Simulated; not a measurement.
# Cu4O4K4, PBE +U: a self-consistent calculation at fixed positions

Program: an electronic-structure code (development build), plane waves with its own PAW datasets. The cell matches entry 1536952 of the Crystallography Open Database, at 0.977 times its volume per atom.

## Input

Lengths are in Å, energies in eV and positions fractional. Keys for the starting density, mixing and convergence are left out.

```yaml
crystal:
  lattice:
    - [-4.63844169, 4.63844169, 2.69872971]
    - [4.63844169, -4.63844169, 2.69872971]
    - [4.63844169, 4.63844169, -2.69872971]
  atoms:
    - { symbol: Cu, position: [0.1398, 0.1398, 0.2796] }
    - { symbol: Cu, position: [0.1398, 0.8602, 0.0] }
    - { symbol: Cu, position: [0.8602, 0.8602, 0.7204] }
    - { symbol: Cu, position: [0.8602, 0.1398, 0.0] }
    - { symbol: O, position: [0.0, 0.2788, 0.2788] }
    - { symbol: O, position: [0.2788, 0.0, 0.2788] }
    - { symbol: O, position: [0.0, 0.7212, 0.7212] }
    - { symbol: O, position: [0.7212, 0.0, 0.7212] }
    - { symbol: K, position: [0.5, 0.1866, 0.6866] }
    - { symbol: K, position: [0.1866, 0.5, 0.6866] }
    - { symbol: K, position: [0.5, 0.8134, 0.3134] }
    - { symbol: K, position: [0.8134, 0.5, 0.3134] }
kpoints:
  mp_grid: { grid: [4, 4, 3], shift: [0.0, 0.0, 0.5] }
magnetization:
  spin_polarized: false
scf:
  occupations: { method: fermi_dirac, width: 0.054 }
hamiltonian:
  pseudopotentials: { kind: paw }
  xc: pbe
  hubbard:
    projectors: all-electron-ortho-atomic
    sites: [{ species: Cu, l: d, u_eff: 5.31 }]
basis:
  ecutwfc: 420
```

## Result

- Free energy: -34920.5383 eV per cell, -2910.0449 eV per atom (its zero depends on the PAW datasets)
- Energy extrapolated to zero smearing: -34920.5383 eV per cell
- Valence electrons: 136
- k-points at the start of the run: 17
- Spin: not polarised

Electrons near each atom are the smooth valence density's integral over a sphere (radii in Å: Cu 1.40, O 0.95, K 1.40). The spheres may overlap, only waves up to 11 Å⁻¹ are summed, and the values aren't ionic charges.

| Atom | Electrons |
|---|---|
| Cu 1 | 19.17 |
| Cu 2 | 19.17 |
| Cu 3 | 19.17 |
| Cu 4 | 19.17 |
| O 5 | 5.67 |
| O 6 | 5.67 |
| O 7 | 5.67 |
| O 8 | 5.67 |
| K 9 | 7.85 |
| K 10 | 7.85 |
| K 11 | 7.85 |
| K 12 | 7.85 |

Eigenvalues of the Hubbard occupation matrices (for one spin):

- Cu 1 3d: 0.88 1.00 1.00 1.00 1.00
- Cu 2 3d: 0.88 1.00 1.00 1.00 1.00
- Cu 3 3d: 0.88 1.00 1.00 1.00 1.00
- Cu 4 3d: 0.88 1.00 1.00 1.00 1.00

Long-wave Fourier components of the smooth valence density, as the integral over the cell of the density times exp(-iG·r), in electrons:

| h k l | d, Å | Re | Im |
|---|---|---|---|
| 0 0 1 | 6.560 | 12.9 | 0.00 |
| 1 -1 0 | 6.560 | 12.9 | 0.00 |
| 0 1 0 | 4.665 | 43.7 | 0.00 |
| 0 1 -1 | 4.665 | 43.7 | 0.00 |
| 1 0 0 | 4.665 | 43.7 | 0.00 |
| 1 0 -1 | 4.665 | 43.7 | 0.00 |
| 1 -1 1 | 4.638 | -7.69 | 0.00 |
| 1 -1 -1 | 4.638 | -7.69 | 0.00 |
| 0 1 1 | 3.289 | -5.87 | 0.00 |
| 0 1 -2 | 3.289 | -5.87 | 0.00 |
| 1 0 1 | 3.289 | -5.87 | 0.00 |
| 1 0 -2 | 3.289 | -5.87 | 0.00 |
| 1 -2 0 | 3.289 | -5.87 | 0.00 |
| 1 -2 1 | 3.289 | -5.87 | 0.00 |

This state isn't known to be the ground state.
